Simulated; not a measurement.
# Ca2O4Rh2, PBE: a self-consistent calculation at fixed positions

Program: an electronic-structure code (development build), plane waves with its own PAW datasets. The cell is a known structure type with other elements put in, at an estimated volume. It was generated, and needn't be a real material.

## Input

Lengths are in Å, energies in eV and positions fractional. Keys for the starting density, mixing and convergence are left out.

```yaml
crystal:
  lattice:
    - [3.1882059, 0.0, 0.0]
    - [-3.1882059, 5.52214074, 0.0]
    - [0.0, -1.84070958, 5.3280848]
  atoms:
    - { symbol: Ca, position: [0.0, 0.0, 0.0] }
    - { symbol: Ca, position: [0.0, 0.5, 0.0] }
    - { symbol: O, position: [0.234, 0.234, 0.702] }
    - { symbol: O, position: [0.234, 0.734, 0.702] }
    - { symbol: O, position: [0.766, 0.266, 0.298] }
    - { symbol: O, position: [0.766, 0.766, 0.298] }
    - { symbol: Rh, position: [0.5, 0.0, 0.5] }
    - { symbol: Rh, position: [0.5, 0.5, 0.5] }
kpoints:
  mp_grid: { grid: [7, 4, 4], shift: [0.0, 0.0, 0.5] }
magnetization:
  spin_polarized: false
scf:
  occupations: { method: fermi_dirac, width: 0.0561 }
hamiltonian:
  pseudopotentials: { kind: paw }
  xc: pbe
basis:
  ecutwfc: 420
```

## Result

- Free energy: -18709.3990 eV per cell, -2338.6749 eV per atom (its zero depends on the PAW datasets)
- Energy extrapolated to zero smearing: -18709.3509 eV per cell
- Valence electrons: 78
- k-points at the start of the run: 56
- Spin: not polarised

Electrons near each atom are the smooth valence density's integral over a sphere (radii in Å: Ca 1.40, O 0.95, Rh 1.40). The spheres may overlap, only waves up to 11 Å⁻¹ are summed, and the values aren't ionic charges.

| Atom | Electrons |
|---|---|
| Ca 1 | 8.68 |
| Ca 2 | 8.68 |
| O 3 | 5.67 |
| O 4 | 5.67 |
| O 5 | 5.67 |
| O 6 | 5.67 |
| Rh 7 | 16.43 |
| Rh 8 | 16.43 |

Long-wave Fourier components of the smooth valence density, as its integral over the cell times exp(-iG·r), in electrons:

| h k l | d, Å | Re | Im |
|---|---|---|---|
| 0 0 1 | 5.328 | -19.5 | 0.00 |
| 0 2 -1 | 2.721 | -7.66 | 0.00 |
| 1 0 0 | 2.721 | -7.66 | 0.00 |
| 1 -2 0 | 2.721 | -7.66 | 0.00 |
| 0 0 2 | 2.664 | 15.6 | 0.00 |
| 0 2 0 | 2.610 | 13.0 | 0.00 |
| 1 0 -1 | 2.610 | 13.0 | 0.00 |
| 1 -2 1 | 2.610 | 13.0 | 0.00 |
| 0 2 -2 | 2.272 | 37.6 | 0.00 |
| 1 0 1 | 2.272 | 37.6 | 0.00 |
| 1 -2 -1 | 2.272 | 37.6 | 0.00 |
| 0 2 1 | 2.090 | -0.74 | 0.00 |
| 1 0 -2 | 2.090 | -0.74 | 0.00 |
| 1 -2 2 | 2.090 | -0.74 | 0.00 |

This state isn't known to be the ground state.
